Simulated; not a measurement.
# F16Na4Au4, a composed functional: a self-consistent calculation at fixed positions

Program: an electronic-structure code (development build), plane waves with its own PAW datasets. The cell is strained, with displaced atoms. It was generated, and needn't be a real material.

## Input

Lengths are in Å, energies in eV and positions fractional. Keys for the starting density, mixing and convergence are left out.

```yaml
crystal:
  lattice:
    - [-2.909176, 2.941301, 5.295459]
    - [5.723679, -0.041787, -0.028434]
    - [2.825602, 8.137712, -4.97146]
  atoms:
    - { symbol: F, position: [0.034214, 0.272932, 0.787957] }
    - { symbol: F, position: [0.548835, 0.309828, 0.271242] }
    - { symbol: F, position: [0.259723, 0.450263, 0.018501] }
    - { symbol: F, position: [0.807045, 0.482655, 0.517619] }
    - { symbol: F, position: [0.344704, 0.92348, 0.076929] }
    - { symbol: F, position: [0.862875, 0.959343, 0.574189] }
    - { symbol: F, position: [0.11188, 0.83619, 0.832899] }
    - { symbol: F, position: [0.618689, 0.85081, 0.348441] }
    - { symbol: F, position: [0.21269, 0.526312, 0.468657] }
    - { symbol: F, position: [0.745017, 0.518121, 0.979238] }
    - { symbol: F, position: [0.45656, 0.667239, 0.719676] }
    - { symbol: F, position: [0.98429, 0.685975, 0.22963] }
    - { symbol: F, position: [0.404731, 0.218213, 0.661198] }
    - { symbol: F, position: [0.881713, 0.180691, 0.168588] }
    - { symbol: F, position: [0.135799, 0.041619, 0.416046] }
    - { symbol: F, position: [0.637967, 0.033208, 0.888935] }
    - { symbol: Na, position: [0.348866, 0.251545, 0.870199] }
    - { symbol: Na, position: [0.854834, 0.200588, 0.395315] }
    - { symbol: Na, position: [0.131065, 0.770294, 0.640368] }
    - { symbol: Na, position: [0.632578, 0.795344, 0.114028] }
    - { symbol: Au, position: [0.270191, 0.007927, 0.265144] }
    - { symbol: Au, position: [0.764265, 0.023683, 0.762265] }
    - { symbol: Au, position: [0.00166, 0.479674, 0.015011] }
    - { symbol: Au, position: [0.503301, 0.508881, 0.504137] }
kpoints:
  mp_grid: { grid: [3, 4, 2], shift: [0.5, 0.0, 0.5] }
magnetization:
  spin_polarized: false
scf:
  occupations: { method: gaussian, width: 0.0311 }
  lower_state_search: "off"
hamiltonian:
  pseudopotentials: { kind: paw }
  xc: { exchange: { rpw86: 0.42, rpbe: 0.58 }, correlation: pbe }
basis:
  ecutwfc: 420
```

## Result

- Free energy: -71721.3320 eV per cell, -2988.3888 eV per atom (its zero depends on the PAW datasets)
- Energy extrapolated to zero smearing: -71721.3320 eV per cell
- Valence electrons: 224
- k-points at the start of the run: 12
- Spin: not polarised

Electrons near each atom are the smooth valence density's integral over a sphere (radii in Å: F 0.96, Na 1.40, Au 1.40). The spheres may overlap, only waves up to 11 Å⁻¹ are summed, and the values aren't ionic charges.

| Atom | Electrons |
|---|---|
| F 1 | 6.81 |
| F 2 | 6.70 |
| F 3 | 6.80 |
| F 4 | 6.64 |
| F 5 | 6.63 |
| F 6 | 6.67 |
| F 7 | 6.65 |
| F 8 | 6.69 |
| F 9 | 6.67 |
| F 10 | 6.80 |
| F 11 | 6.63 |
| F 12 | 6.64 |
| F 13 | 6.74 |
| F 14 | 6.72 |
| F 15 | 6.67 |
| F 16 | 6.99 |
| Na 17 | 8.43 |
| Na 18 | 8.73 |
| Na 19 | 8.39 |
| Na 20 | 8.30 |
| Au 21 | 17.85 |
| Au 22 | 18.84 |
| Au 23 | 18.56 |
| Au 24 | 17.99 |

Long-wave Fourier components of the smooth valence density, as the integral over the cell of the density times exp(-iG·r), in electrons:

| h k l | d, Å | Re | Im |
|---|---|---|---|
| 0 0 1 | 9.538 | -1.61 | 1.13 |
| 1 0 0 | 6.029 | 3.64 | -0.16 |
| 1 0 -1 | 5.193 | 22.0 | -1.71 |
| 1 -1 -1 | 5.032 | -7.83 | -3.81 |
| 1 -1 0 | 5.006 | -2.36 | 6.29 |
| 1 0 1 | 5.005 | 5.31 | -0.27 |
| 0 1 0 | 4.993 | 6.70 | -5.57 |
| 0 1 1 | 4.931 | 0.79 | -2.95 |
| 0 0 2 | 4.769 | 2.08 | 5.13 |
| 1 -1 -2 | 4.047 | 3.67 | 2.82 |
| 0 1 -1 | 4.046 | -3.49 | -1.67 |
| 1 -1 1 | 4.006 | -46.9 | 11.1 |
| 0 1 2 | 3.949 | -41.1 | 13.5 |
| 1 0 -2 | 3.817 | 3.44 | 2.69 |

This state isn't known to be the ground state.
